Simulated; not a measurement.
# Th3N4, r2SCAN: a self-consistent calculation at fixed positions

Program: an electronic-structure code (development build), plane waves with its own PAW datasets. The cell is strained, with displaced atoms. It was generated, and needn't be a real material.

## Input

Lengths are in Å, energies in eV and positions fractional. Keys for the starting density, mixing and convergence are left out.

```yaml
crystal:
  lattice:
    - [0.83716, -1.778936, -3.351536]
    - [0.032733, 2.023095, -3.386723]
    - [9.008945, 1.857074, 3.305571]
  atoms:
    - { symbol: Th, position: [0.23962, 0.201884, 0.667588] }
    - { symbol: Th, position: [0.782577, 0.806717, 0.333496] }
    - { symbol: "N", position: [0.127933, 0.159284, 0.412598] }
    - { symbol: "N", position: [0.86084, 0.866441, 0.589354] }
    - { symbol: Th, position: [0.008113, 0.982209, 0.997495] }
    - { symbol: "N", position: [0.389929, 0.393359, 0.171775] }
    - { symbol: "N", position: [0.601589, 0.63143, 0.827653] }
kpoints:
  mp_grid: { grid: [5, 5, 2], shift: [0.5, 0.0, 0.0] }
magnetization:
  spin_polarized: false
scf:
  occupations: { method: methfessel_paxton, width: 0.1591 }
  lower_state_search: "off"
hamiltonian:
  pseudopotentials: { kind: paw }
  xc: r2scan
total_charge: -2
basis:
  ecutwfc: 500
```

## Result

- Free energy: -41256.0904 eV per cell, -5893.7272 eV per atom (its zero depends on the PAW datasets)
- Energy extrapolated to zero smearing: -41256.0897 eV per cell
- Valence electrons: 58
- k-points at the start of the run: 26
- Spin: not polarised

Electrons near each atom are the smooth valence density's integral over a sphere (radii in Å: Th 1.40, N 1.02). The spheres may overlap, only waves up to 11 Å⁻¹ are summed, and the values aren't ionic charges.

| Atom | Electrons |
|---|---|
| Th 1 | 8.84 |
| Th 2 | 8.82 |
| N 3 | 5.05 |
| N 4 | 5.06 |
| Th 5 | 8.64 |
| N 6 | 4.76 |
| N 7 | 4.78 |

Long-wave Fourier components of the smooth valence density, as its integral over the cell times exp(-iG·r), in electrons:

| h k l | d, Å | Re | Im |
|---|---|---|---|
| 0 0 1 | 9.555 | -3.67 | 0.26 |
| 0 0 2 | 4.778 | -1.06 | 0.22 |
| 0 1 0 | 3.378 | 6.97 | 0.48 |
| 1 1 -1 | 3.366 | 4.42 | 0.29 |
| 1 0 0 | 3.331 | 5.08 | -0.31 |
| 1 1 0 | 3.323 | -4.11 | 1.11 |
| 0 1 -1 | 3.302 | -3.51 | 0.55 |
| 1 0 -1 | 3.250 | -4.07 | 0.24 |
| 0 0 3 | 3.185 | 6.49 | 0.07 |
| 0 1 1 | 3.080 | -4.24 | 1.46 |
| 1 0 1 | 3.050 | -3.21 | -1.02 |
| 1 1 -2 | 3.045 | -2.84 | 0.10 |
| 1 1 1 | 2.952 | 13.9 | -0.54 |
| 0 1 -2 | 2.915 | 11.9 | -0.14 |

This state isn't known to be the ground state.
